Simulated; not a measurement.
# Pd6Cd10, a composed functional: a self-consistent calculation at fixed positions

Program: an electronic-structure code (development build), plane waves with its own PAW datasets. The cell is a known structure type with other elements put in, then strained and with its atoms displaced. It was generated, and needn't be a real material.

## Input

Lengths are in Å, energies in eV and positions fractional. Keys for the starting density, mixing and convergence are left out.

```yaml
crystal:
  lattice:
    - [0.087514, -0.005609, 5.080965]
    - [5.127327, -5.064443, 2.633814]
    - [5.045739, 5.07037, -2.458394]
  atoms:
    - { symbol: Pd, position: [0.663551, 0.503804, 0.83075] }
    - { symbol: Pd, position: [0.166774, 0.16809, 0.499567] }
    - { symbol: Pd, position: [0.330502, 0.507107, 0.159173] }
    - { symbol: Pd, position: [0.83072, 0.825057, 0.500986] }
    - { symbol: Pd, position: [0.246234, 0.005096, 0.006617] }
    - { symbol: Pd, position: [0.736211, 0.001793, 0.00165] }
    - { symbol: Cd, position: [0.233527, 0.849015, 0.31151] }
    - { symbol: Cd, position: [0.072793, 0.697126, 0.857276] }
    - { symbol: Cd, position: [0.774045, 0.146165, 0.696758] }
    - { symbol: Cd, position: [0.921248, 0.304084, 0.141338] }
    - { symbol: Cd, position: [0.284304, 0.301787, 0.855927] }
    - { symbol: Cd, position: [0.425539, 0.857005, 0.696943] }
    - { symbol: Cd, position: [0.720774, 0.695036, 0.140308] }
    - { symbol: Cd, position: [0.571945, 0.149579, 0.304613] }
    - { symbol: Cd, position: [0.754136, 0.495835, 0.503203] }
    - { symbol: Cd, position: [0.250692, 0.502019, 0.502589] }
kpoints:
  mp_grid: { grid: [4, 3, 3], shift: [0.0, 0.0, 0.0] }
magnetization:
  spin_polarized: false
scf:
  occupations: { method: fermi_dirac, width: 0.0989 }
  lower_state_search: "off"
hamiltonian:
  pseudopotentials: { kind: paw }
  xc: { exchange: { b88: 0.89, pbe: 0.11 }, correlation: lyp }
basis:
  ecutwfc: 420
```

## Result

- Free energy: -124592.9323 eV per cell, -7787.0583 eV per atom (its zero depends on the PAW datasets)
- Energy extrapolated to zero smearing: -124592.8004 eV per cell
- Valence electrons: 308
- k-points at the start of the run: 19
- Spin: not polarised

Electrons near each atom are the smooth valence density's integral over a sphere (radii in Å: Pd 1.40, Cd 1.40). The spheres may overlap, only waves up to 11 Å⁻¹ are summed, and the values aren't ionic charges.

| Atom | Electrons |
|---|---|
| Pd 1 | 17.52 |
| Pd 2 | 17.50 |
| Pd 3 | 17.50 |
| Pd 4 | 17.49 |
| Pd 5 | 17.64 |
| Pd 6 | 17.65 |
| Cd 7 | 18.97 |
| Cd 8 | 19.00 |
| Cd 9 | 18.95 |
| Cd 10 | 18.98 |
| Cd 11 | 18.99 |
| Cd 12 | 18.98 |
| Cd 13 | 18.99 |
| Cd 14 | 18.96 |
| Cd 15 | 19.14 |
| Cd 16 | 19.13 |

Long-wave Fourier components of the smooth valence density, as its integral over the cell times exp(-iG·r), in electrons:

| h k l | d, Å | Re | Im |
|---|---|---|---|
| 0 0 1 | 7.181 | 1.16 | 1.18 |
| 0 1 0 | 7.172 | -1.14 | 0.30 |
| 0 1 1 | 5.084 | 6.63 | -1.10 |
| 0 1 -1 | 5.065 | 6.23 | -0.03 |
| 1 1 0 | 4.607 | -2.93 | -0.68 |
| 1 1 -1 | 4.544 | 0.77 | 1.81 |
| 1 0 0 | 4.536 | -3.41 | 0.10 |
| 1 0 -1 | 4.482 | 1.63 | 0.56 |
| 0 0 2 | 3.590 | 11.7 | -2.17 |
| 0 2 0 | 3.586 | 4.64 | -3.43 |
| 1 2 0 | 3.440 | -1.42 | -1.37 |
| 1 1 1 | 3.439 | -3.07 | 0.51 |
| 1 2 -1 | 3.411 | -3.84 | 0.08 |
| 1 0 1 | 3.406 | -2.11 | 0.61 |

This state isn't known to be the ground state.
